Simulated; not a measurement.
# Ru4Hf2, r2SCAN: a self-consistent calculation at fixed positions

Program: an electronic-structure code (development build), plane waves with its own PAW datasets. The cell is a known structure type with other elements put in, then strained and with its atoms displaced. It was generated, and needn't be a real material.

## Input

Lengths are in Å, energies in eV and positions fractional. Keys for the starting density, mixing and convergence are left out.

```yaml
crystal:
  lattice:
    - [0.006721, 3.56011, 3.563087]
    - [3.569277, 0.002309, 3.567499]
    - [3.569034, 3.564279, 0.002552]
  atoms:
    - { symbol: Ru, position: [0.621415, 0.640278, 0.61697] }
    - { symbol: Ru, position: [0.107759, 0.66019, 0.607328] }
    - { symbol: Ru, position: [0.675469, 0.60435, 0.111884] }
    - { symbol: Ru, position: [0.597045, 0.167609, 0.636281] }
    - { symbol: Hf, position: [0.994509, 0.968296, 0.016908] }
    - { symbol: Hf, position: [0.264578, 0.223368, 0.245722] }
kpoints:
  mp_grid: { grid: [5, 5, 5], shift: [0.5, 0.5, 0.5] }
magnetization:
  spin_polarized: false
scf:
  occupations: { method: fermi_dirac }
  lower_state_search: "off"
hamiltonian:
  pseudopotentials: { kind: paw }
  xc: r2scan
basis:
  ecutwfc: 500
```

## Result

- Free energy: -55030.4601 eV per cell, -9171.7434 eV per atom (its zero depends on the PAW datasets)
- Energy extrapolated to zero smearing: -55030.3754 eV per cell
- Valence electrons: 116
- k-points at the start of the run: 63
- Spin: not polarised

Electrons near each atom are the smooth valence density's integral over a sphere (radii in Å: Ru 1.40, Hf 1.40). The spheres may overlap, only waves up to 11 Å⁻¹ are summed, and the values aren't ionic charges.

| Atom | Electrons |
|---|---|
| Ru 1 | 15.72 |
| Ru 2 | 15.75 |
| Ru 3 | 15.74 |
| Ru 4 | 15.71 |
| Hf 5 | 24.14 |
| Hf 6 | 24.14 |

Long-wave Fourier components of the smooth valence density, as its integral over the cell times exp(-iG·r), in electrons:

| h k l | d, Å | Re | Im |
|---|---|---|---|
| 1 1 1 | 4.119 | -0.78 | 8.27 |
| 0 1 0 | 4.116 | 5.89 | 0.23 |
| 0 0 1 | 4.115 | 3.90 | -5.80 |
| 1 0 0 | 4.109 | 4.00 | -1.30 |
| 0 1 1 | 3.566 | -0.09 | -2.74 |
| 1 1 0 | 3.564 | -1.09 | 3.11 |
| 1 0 1 | 3.561 | 2.14 | -0.62 |
| 1 2 1 | 2.523 | 29.7 | 11.8 |
| 1 1 2 | 2.522 | 30.0 | 1.27 |
| 0 1 -1 | 2.520 | 29.2 | 4.15 |
| 2 1 1 | 2.518 | 29.5 | -1.44 |
| 1 0 -1 | 2.518 | 30.5 | 5.28 |
| 1 -1 0 | 2.517 | 30.1 | -15.1 |
| 1 2 2 | 2.152 | 23.8 | -19.8 |

This state isn't known to be the ground state.
